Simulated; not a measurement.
# Ti2F10Ca2, RPBE +U: a self-consistent calculation at fixed positions

Program: an electronic-structure code (development build), plane waves with its own PAW datasets. The cell matches entry 1545629 of the Crystallography Open Database, at 0.983 times its volume per atom.

## Input

Lengths are in Å, energies in eV and positions fractional. Keys for the starting density, mixing and convergence are left out.

```yaml
crystal:
  lattice:
    - [-6.14165197, 3.28862398, 3.46356645]
    - [2.88789317, -3.28862398, 3.46356645]
    - [6.14165197, 3.28862398, -3.46356645]
  atoms:
    - { symbol: Ti, position: [0.0, 0.0, 0.0] }
    - { symbol: Ti, position: [0.5, 0.5, 0.0] }
    - { symbol: F, position: [0.1596, 0.25, 0.9096] }
    - { symbol: F, position: [0.8404, 0.75, 0.0904] }
    - { symbol: F, position: [0.2427, 0.5531, 0.7118] }
    - { symbol: F, position: [0.6587, 0.9469, 0.6896] }
    - { symbol: F, position: [0.7573, 0.4469, 0.2882] }
    - { symbol: F, position: [0.3413, 0.0531, 0.3104] }
    - { symbol: F, position: [0.3687, 0.1604, 0.7505] }
    - { symbol: F, position: [0.0901, 0.3396, 0.2083] }
    - { symbol: F, position: [0.6313, 0.8396, 0.2495] }
    - { symbol: F, position: [0.9099, 0.6604, 0.7917] }
    - { symbol: Ca, position: [0.7918, 0.25, 0.5418] }
    - { symbol: Ca, position: [0.2082, 0.75, 0.4582] }
kpoints:
  mp_grid: { grid: [4, 4, 4], shift: [0.0, 0.5, 0.0] }
magnetization:
  spin_polarized: false
scf:
  occupations: { method: gaussian, width: 0.0263 }
  lower_state_search: "off"
hamiltonian:
  pseudopotentials: { kind: paw }
  xc: rpbe
  hubbard:
    projectors: all-electron-ortho-atomic
    sites: [{ species: Ti, l: d, u_eff: 3.44 }]
basis:
  ecutwfc: 420
```

## Result

- Free energy: -16770.9804 eV per cell, -1197.9272 eV per atom (its zero depends on the PAW datasets)
- Energy extrapolated to zero smearing: -16770.9800 eV per cell
- Valence electrons: 114
- k-points at the start of the run: 20
- Spin: not polarised

Electrons near each atom are the smooth valence density's integral over a sphere (radii in Å: Ti 1.40, F 0.96, Ca 1.40). The spheres may overlap, only waves up to 11 Å⁻¹ are summed, and the values aren't ionic charges.

| Atom | Electrons |
|---|---|
| Ti 1 | 11.73 |
| Ti 2 | 11.73 |
| F 3 | 6.79 |
| F 4 | 6.79 |
| F 5 | 6.77 |
| F 6 | 6.77 |
| F 7 | 6.77 |
| F 8 | 6.77 |
| F 9 | 6.78 |
| F 10 | 6.78 |
| F 11 | 6.78 |
| F 12 | 6.78 |
| Ca 13 | 8.53 |
| Ca 14 | 8.53 |

Eigenvalues of the Hubbard occupation matrices (for one spin):

- Ti 1 3d: 0.09 0.10 0.15 0.20 0.55
- Ti 2 3d: 0.09 0.10 0.15 0.20 0.55

Long-wave Fourier components of the smooth valence density, as its integral over the cell times exp(-iG·r), in electrons:

| h k l | d, Å | Re | Im |
|---|---|---|---|
| 0 0 1 | 5.124 | 10.6 | 0.00 |
| 1 -1 0 | 5.124 | 10.6 | 0.00 |
| 0 1 -1 | 4.770 | -6.46 | 0.00 |
| 1 0 0 | 4.770 | 6.46 | 0.00 |
| 1 -1 -1 | 4.086 | 44.1 | 0.00 |
| 1 0 -2 | 3.681 | -4.42 | 0.00 |
| 2 -1 -1 | 3.681 | 4.42 | 0.00 |
| 2 0 -2 | 3.468 | 15.4 | 0.00 |
| 1 1 -1 | 3.464 | 16.2 | 0.00 |
| 1 1 -2 | 3.308 | 33.8 | 0.00 |
| 2 0 -1 | 3.308 | 33.8 | 0.00 |
| 1 -1 1 | 3.289 | 34.0 | 0.00 |
| 0 1 -2 | 2.971 | -2.96 | 0.00 |
| 2 -1 0 | 2.971 | 2.96 | 0.00 |

This state isn't known to be the ground state.
